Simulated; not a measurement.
# Au3In3Sm3, PBE: a self-consistent calculation at fixed positions

Program: an electronic-structure code (development build), plane waves with its own PAW datasets. The cell is a slab in vacuum. It was generated, and needn't be a real material.

## Input

Lengths are in Å, energies in eV and positions fractional. Keys for the starting density, mixing and convergence are left out.

```yaml
crystal:
  lattice:
    - [7.790943, 0.0, 0.0]
    - [0.01219, -4.099297, 0.0]
    - [0.0, 0.0, 17.553923]
  atoms:
    - { symbol: Au, position: [0.549902, 0.046528, 0.16786] }
    - { symbol: Au, position: [0.058301, 0.009177, 0.298281] }
    - { symbol: In, position: [0.654367, 0.006709, 0.325725] }
    - { symbol: In, position: [0.824394, 0.021288, 0.040433] }
    - { symbol: In, position: [0.152676, 0.958244, 0.136448] }
    - { symbol: Sm, position: [0.847542, 0.50988, 0.2164] }
    - { symbol: Sm, position: [0.470046, 0.456604, 0.047689] }
    - { symbol: Sm, position: [0.359062, 0.512521, 0.261722] }
    - { symbol: Au, position: [0.05092, 0.485479, 0.048219] }
kpoints:
  mp_grid: { grid: [3, 5, 1], shift: [0.5, 0.5, 0.0] }
magnetization:
  spin_polarized: false
scf:
  occupations: { method: fermi_dirac }
  lower_state_search: "off"
hamiltonian:
  pseudopotentials: { kind: paw }
  xc: pbe
basis:
  ecutwfc: 420
```

## Result

- Free energy: -80963.7070 eV per cell, -8995.9674 eV per atom (its zero depends on the PAW datasets)
- Energy extrapolated to zero smearing: -80962.4295 eV per cell
- Valence electrons: 144
- k-points at the start of the run: 8
- Spin: not polarised

Electrons near each atom are the smooth valence density's integral over a sphere (radii in Å: Au 1.40, In 1.40, Sm 1.40). The spheres may overlap, only waves up to 11 Å⁻¹ are summed, and the values aren't ionic charges.

| Atom | Electrons |
|---|---|
| Au 1 | 17.95 |
| Au 2 | 17.81 |
| In 3 | 11.44 |
| In 4 | 11.50 |
| In 5 | 11.58 |
| Sm 6 | 13.71 |
| Sm 7 | 13.69 |
| Sm 8 | 13.70 |
| Au 9 | 17.94 |

Long-wave Fourier components of the smooth valence density, as the integral over the cell of the density times exp(-iG·r), in electrons:

| h k l | d, Å | Re | Im |
|---|---|---|---|
| 0 0 1 | 17.554 | 53.3 | -99.4 |
| 0 0 2 | 8.777 | -23.1 | -35.5 |
| 1 0 0 | 7.791 | 7.17 | 2.25 |
| 1 0 1 | 7.121 | 5.12 | -2.02 |
| 1 0 -1 | 7.121 | 3.81 | 0.87 |
| 0 0 3 | 5.851 | 19.4 | -1.43 |
| 1 0 2 | 5.827 | 3.88 | 3.69 |
| 1 0 -2 | 5.827 | 8.49 | -2.04 |
| 1 0 3 | 4.679 | 14.3 | -2.08 |
| 1 0 -3 | 4.679 | 15.5 | 3.26 |
| 0 0 4 | 4.388 | 18.9 | -35.2 |
| 0 1 0 | 4.099 | 9.26 | -6.99 |
| 0 1 1 | 3.992 | -15.0 | -19.4 |
| 0 1 -1 | 3.992 | -8.98 | 8.98 |

This state isn't known to be the ground state. Spin polarisation was switched off, and a magnetic state may lie much lower.
